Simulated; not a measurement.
# Bi2Au6Ge3, r2SCAN: a self-consistent calculation at fixed positions

Program: an electronic-structure code (development build), plane waves with its own PAW datasets. The cell is a known structure type with other elements put in, at an estimated volume. It was generated, and needn't be a real material.

## Input

Lengths are in Å, energies in eV and positions fractional. Keys for the starting density, mixing and convergence are left out.

```yaml
crystal:
  lattice:
    - [1.9139, 3.314966, 0.0]
    - [-1.9139, 3.314966, 0.0]
    - [0.0, -2.209977, 18.487393]
  atoms:
    - { symbol: Bi, position: [0.0, 0.0, 0.0] }
    - { symbol: Au, position: [0.088, 0.088, 0.264] }
    - { symbol: Au, position: [0.362, 0.362, 0.086] }
    - { symbol: Au, position: [0.637, 0.637, 0.911] }
    - { symbol: Bi, position: [0.275, 0.275, 0.825] }
    - { symbol: Au, position: [0.912, 0.912, 0.736] }
    - { symbol: Au, position: [0.812, 0.812, 0.436] }
    - { symbol: Ge, position: [0.725, 0.725, 0.175] }
    - { symbol: Ge, position: [0.45, 0.45, 0.35] }
    - { symbol: Au, position: [0.188, 0.188, 0.564] }
    - { symbol: Ge, position: [0.55, 0.55, 0.65] }
kpoints:
  mp_grid: { grid: [5, 5, 1], shift: [0.0, 0.0, 0.0] }
magnetization:
  spin_polarized: false
scf:
  occupations: { method: fermi_dirac, width: 0.095 }
  lower_state_search: "off"
hamiltonian:
  pseudopotentials: { kind: paw }
  xc: r2scan
basis:
  ecutwfc: 500
```

## Result

- Free energy: -116708.6836 eV per cell, -10609.8803 eV per atom (its zero depends on the PAW datasets)
- Energy extrapolated to zero smearing: -116708.6042 eV per cell
- Valence electrons: 186
- k-points at the start of the run: 9
- Spin: not polarised

Electrons near each atom are the smooth valence density's integral over a sphere (radii in Å: Bi 1.40, Au 1.40, Ge 1.40). The spheres may overlap, only waves up to 11 Å⁻¹ are summed, and the values aren't ionic charges.

| Atom | Electrons |
|---|---|
| Bi 1 | 13.05 |
| Au 2 | 17.87 |
| Au 3 | 18.06 |
| Au 4 | 18.21 |
| Bi 5 | 13.06 |
| Au 6 | 18.04 |
| Au 7 | 17.75 |
| Ge 8 | 12.76 |
| Ge 9 | 12.74 |
| Au 10 | 17.73 |
| Ge 11 | 12.77 |

Long-wave Fourier components of the smooth valence density, as its integral over the cell times exp(-iG·r), in electrons:

| h k l | d, Å | Re | Im |
|---|---|---|---|
| 0 0 1 | 18.487 | 5.54 | 1.07 |
| 0 0 2 | 9.244 | -4.47 | 0.71 |
| 0 0 3 | 6.162 | 5.77 | -0.07 |
| 0 0 4 | 4.622 | -5.18 | -0.15 |
| 0 0 5 | 3.697 | -1.32 | -0.41 |
| 0 1 0 | 3.309 | 1.22 | 1.38 |
| 1 0 0 | 3.309 | 1.22 | 1.38 |
| 1 1 -1 | 3.309 | 1.24 | -1.38 |
| 0 1 -1 | 3.292 | -3.47 | 0.47 |
| 1 0 -1 | 3.292 | -3.47 | 0.47 |
| 1 1 0 | 3.292 | -3.47 | -0.48 |
| 0 1 1 | 3.224 | -8.59 | 0.60 |
| 1 0 1 | 3.224 | -8.59 | 0.60 |
| 1 1 -2 | 3.224 | -8.60 | -0.59 |

This state isn't known to be the ground state.
